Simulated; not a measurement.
# InY3N, r2SCAN: a self-consistent calculation at fixed positions

Program: an electronic-structure code (development build), plane waves with its own PAW datasets. The cell is a known structure type with other elements put in, then strained and with its atoms displaced. It was generated, and needn't be a real material.

## Input

Lengths are in Å, energies in eV and positions fractional. Keys for the starting density, mixing and convergence are left out.

```yaml
crystal:
  lattice:
    - [4.850904, 0.017863, -0.0012]
    - [0.017863, 4.838804, -0.011777]
    - [-0.0012, -0.011777, 4.831005]
  atoms:
    - { symbol: In, position: [0.945885, 0.011914, 0.037331] }
    - { symbol: "Y", position: [0.472894, 0.406334, 0.044075] }
    - { symbol: "Y", position: [0.979838, 0.436948, 0.514618] }
    - { symbol: "Y", position: [0.467823, 0.990745, 0.491955] }
    - { symbol: "N", position: [0.484573, 0.533002, 0.501566] }
kpoints:
  mp_grid: { grid: [4, 4, 4], shift: [0.0, 0.0, 0.0] }
magnetization:
  spin_polarized: false
scf:
  occupations: { method: fermi_dirac }
  lower_state_search: "off"
hamiltonian:
  pseudopotentials: { kind: paw }
  xc: r2scan
basis:
  ecutwfc: 500
```

## Result

- Free energy: -17580.3243 eV per cell, -3516.0649 eV per atom (its zero depends on the PAW datasets)
- Energy extrapolated to zero smearing: -17580.2762 eV per cell
- Valence electrons: 51
- k-points at the start of the run: 36
- Spin: not polarised

Electrons near each atom are the smooth valence density's integral over a sphere (radii in Å: In 1.40, Y 1.40, N 1.02). The spheres may overlap, only waves up to 11 Å⁻¹ are summed, and the values aren't ionic charges.

| Atom | Electrons |
|---|---|
| In 1 | 11.63 |
| Y 2 | 9.00 |
| Y 3 | 8.92 |
| Y 4 | 9.02 |
| N 5 | 4.87 |

Long-wave Fourier components of the smooth valence density, as its integral over the cell times exp(-iG·r), in electrons:

| h k l | d, Å | Re | Im |
|---|---|---|---|
| 1 0 0 | 4.851 | -2.27 | 1.13 |
| 0 1 0 | 4.839 | 0.12 | -6.88 |
| 0 0 1 | 4.831 | -2.44 | -4.25 |
| 1 1 0 | 3.438 | 5.39 | 1.34 |
| 0 1 -1 | 3.427 | 7.61 | -1.25 |
| 1 0 -1 | 3.424 | 5.64 | 2.01 |
| 1 0 1 | 3.422 | 6.13 | 3.18 |
| 1 -1 0 | 3.413 | 5.17 | 2.91 |
| 0 1 1 | 3.410 | 5.80 | -4.11 |
| 1 1 -1 | 2.806 | 14.0 | 11.7 |
| 1 1 1 | 2.796 | 17.0 | 6.32 |
| 1 -1 1 | 2.792 | 16.6 | -3.56 |
| 1 -1 -1 | 2.784 | 16.6 | 2.16 |
| 2 0 0 | 2.425 | 18.7 | 8.21 |

This state isn't known to be the ground state.
